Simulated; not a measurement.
# Pt4In2Sr4, PBEsol: a self-consistent calculation at fixed positions

Program: an electronic-structure code (development build), plane waves with its own PAW datasets. The cell is a known structure type with other elements put in, at an estimated volume, with no exact symmetry. It was generated, and needn't be a real material.

## Input

Lengths are in Å, energies in eV and positions fractional. Keys for the starting density, mixing and convergence are left out.

```yaml
crystal:
  lattice:
    - [4.87095477, 2.90760204, -0.0806542]
    - [4.92987334, -3.00860075, 0.12189809]
    - [1.77321498, 0.25477387, -7.82385469]
  atoms:
    - { symbol: Pt, position: [0.28227, 0.997043, 0.976949] }
    - { symbol: Pt, position: [0.980832, 0.658881, 0.497394] }
    - { symbol: Pt, position: [0.709421, 0.96343, 0.017532] }
    - { symbol: Pt, position: [0.108353, 0.262281, 0.457533] }
    - { symbol: In, position: [0.081462, 0.854926, 0.751803] }
    - { symbol: In, position: [0.857054, 0.098957, 0.283536] }
    - { symbol: Sr, position: [0.468703, 0.246506, 0.60344] }
    - { symbol: Sr, position: [0.823495, 0.480975, 0.854597] }
    - { symbol: Sr, position: [0.531214, 0.75684, 0.343641] }
    - { symbol: Sr, position: [0.184901, 0.466936, 0.143493] }
kpoints:
  mp_grid: { grid: [4, 4, 3], shift: [0.0, 0.5, 0.0] }
magnetization:
  spin_polarized: false
scf:
  occupations: { method: gaussian, width: 0.0387 }
hamiltonian:
  pseudopotentials: { kind: paw }
  xc: pbesol
basis:
  ecutwfc: 420
```

## Result

- Free energy: -74557.0636 eV per cell, -7455.7064 eV per atom (its zero depends on the PAW datasets)
- Energy extrapolated to zero smearing: -74557.0621 eV per cell
- Valence electrons: 138
- k-points at the start of the run: 24
- Spin: not polarised

Electrons near each atom are the smooth valence density's integral over a sphere (radii in Å: Pt 1.40, In 1.40, Sr 1.40). The spheres may overlap, only waves up to 11 Å⁻¹ are summed, and the values aren't ionic charges.

| Atom | Electrons |
|---|---|
| Pt 1 | 17.09 |
| Pt 2 | 17.66 |
| Pt 3 | 17.19 |
| Pt 4 | 17.72 |
| In 5 | 11.68 |
| In 6 | 11.68 |
| Sr 7 | 8.33 |
| Sr 8 | 8.18 |
| Sr 9 | 8.25 |
| Sr 10 | 8.27 |

Long-wave Fourier components of the smooth valence density, as its integral over the cell times exp(-iG·r), in electrons:

| h k l | d, Å | Re | Im |
|---|---|---|---|
| 0 0 1 | 7.817 | -3.06 | -5.76 |
| 0 1 0 | 5.104 | 21.6 | 1.18 |
| 1 0 0 | 4.947 | 27.1 | -4.93 |
| 1 1 0 | 4.782 | -19.4 | 5.17 |
| 1 0 1 | 4.546 | -14.1 | 6.58 |
| 1 1 1 | 4.544 | 5.33 | -0.34 |
| 0 1 1 | 4.390 | 18.9 | 5.60 |
| 0 1 -1 | 4.167 | 33.3 | 7.64 |
| 0 0 2 | 3.909 | 29.1 | 11.8 |
| 1 0 -1 | 3.891 | -24.7 | 3.87 |
| 1 1 -1 | 3.732 | 5.66 | -8.50 |
| 1 1 2 | 3.413 | -8.43 | -0.09 |
| 1 0 2 | 3.358 | -1.77 | 0.18 |
| 0 1 2 | 3.192 | 4.54 | 0.63 |

This state isn't known to be the ground state.
